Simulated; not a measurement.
# Sb2Be2Hf2, a composed functional: a self-consistent calculation at fixed positions

Program: an electronic-structure code (development build), plane waves with its own PAW datasets. The cell is a known structure type with other elements put in, then strained and with its atoms displaced. It was generated, and needn't be a real material.

## Input

Lengths are in Å, energies in eV and positions fractional. Keys for the starting density, mixing and convergence are left out.

```yaml
crystal:
  lattice:
    - [4.321939, -0.002335, -0.041668]
    - [-2.162991, 3.666306, -0.031341]
    - [-0.093712, -0.135496, 9.487966]
  atoms:
    - { symbol: Sb, position: [0.364394, 0.656543, 0.251054] }
    - { symbol: Sb, position: [0.694556, 0.275409, 0.753332] }
    - { symbol: Be, position: [0.263598, 0.63243, 0.750098] }
    - { symbol: Be, position: [0.669285, 0.309433, 0.257498] }
    - { symbol: Hf, position: [0.04234, 0.043568, 0.042843] }
    - { symbol: Hf, position: [0.973503, 0.989216, 0.455031] }
kpoints:
  mp_grid: { grid: [3, 3, 1], shift: [0, 0, 0] }
magnetization:
  spin_polarized: false
scf:
  occupations: { method: fermi_dirac }
hamiltonian:
  pseudopotentials: { kind: paw }
  xc: { preset: r2scan0, exx: 0.184 }
basis:
  ecutwfc: 500
```

## Result

The hybrid ran on the mesh above. Its free energy and density were then corrected to a 5×5×2 mesh, by adding the change that an r2SCAN run showed between the two meshes.

- Free energy: -44640.5579 eV per cell, -7440.0930 eV per atom (its zero depends on the PAW datasets)
- Valence electrons: 86
- k-points at the start of the run: 5
- Spin: not polarised

Electrons near each atom are the smooth valence density's integral over a sphere (radii in Å: Sb 1.40, Be 1.31, Hf 1.40). The spheres may overlap, only waves up to 11 Å⁻¹ are summed, and the values aren't ionic charges.

| Atom | Electrons |
|---|---|
| Sb 1 | 13.29 |
| Sb 2 | 13.21 |
| Be 3 | 1.80 |
| Be 4 | 1.84 |
| Hf 5 | 23.52 |
| Hf 6 | 23.54 |

Long-wave Fourier components of the smooth valence density, as its integral over the cell times exp(-iG·r), in electrons:

| h k l | d, Å | Re | Im |
|---|---|---|---|
| 0 0 1 | 9.484 | 0.21 | -13.5 |
| 0 0 2 | 4.742 | 10.6 | 1.27 |
| 1 -1 0 | 3.725 | 25.8 | 7.02 |
| 1 0 0 | 3.720 | 27.0 | 0.07 |
| 0 1 0 | 3.664 | 29.5 | -5.83 |
| 1 0 -1 | 3.500 | 15.5 | -1.00 |
| 1 -1 -1 | 3.470 | -13.8 | 14.6 |
| 1 -1 1 | 3.464 | 13.8 | -18.1 |
| 0 1 -1 | 3.451 | -16.3 | 0.06 |
| 1 0 1 | 3.427 | -16.0 | -14.1 |
| 0 1 1 | 3.385 | 15.0 | -12.6 |
| 0 0 3 | 3.161 | 0.22 | -26.4 |
| 1 0 -2 | 2.972 | 41.6 | -3.44 |
| 0 1 -2 | 2.940 | 37.6 | -2.09 |

This state isn't known to be the ground state.
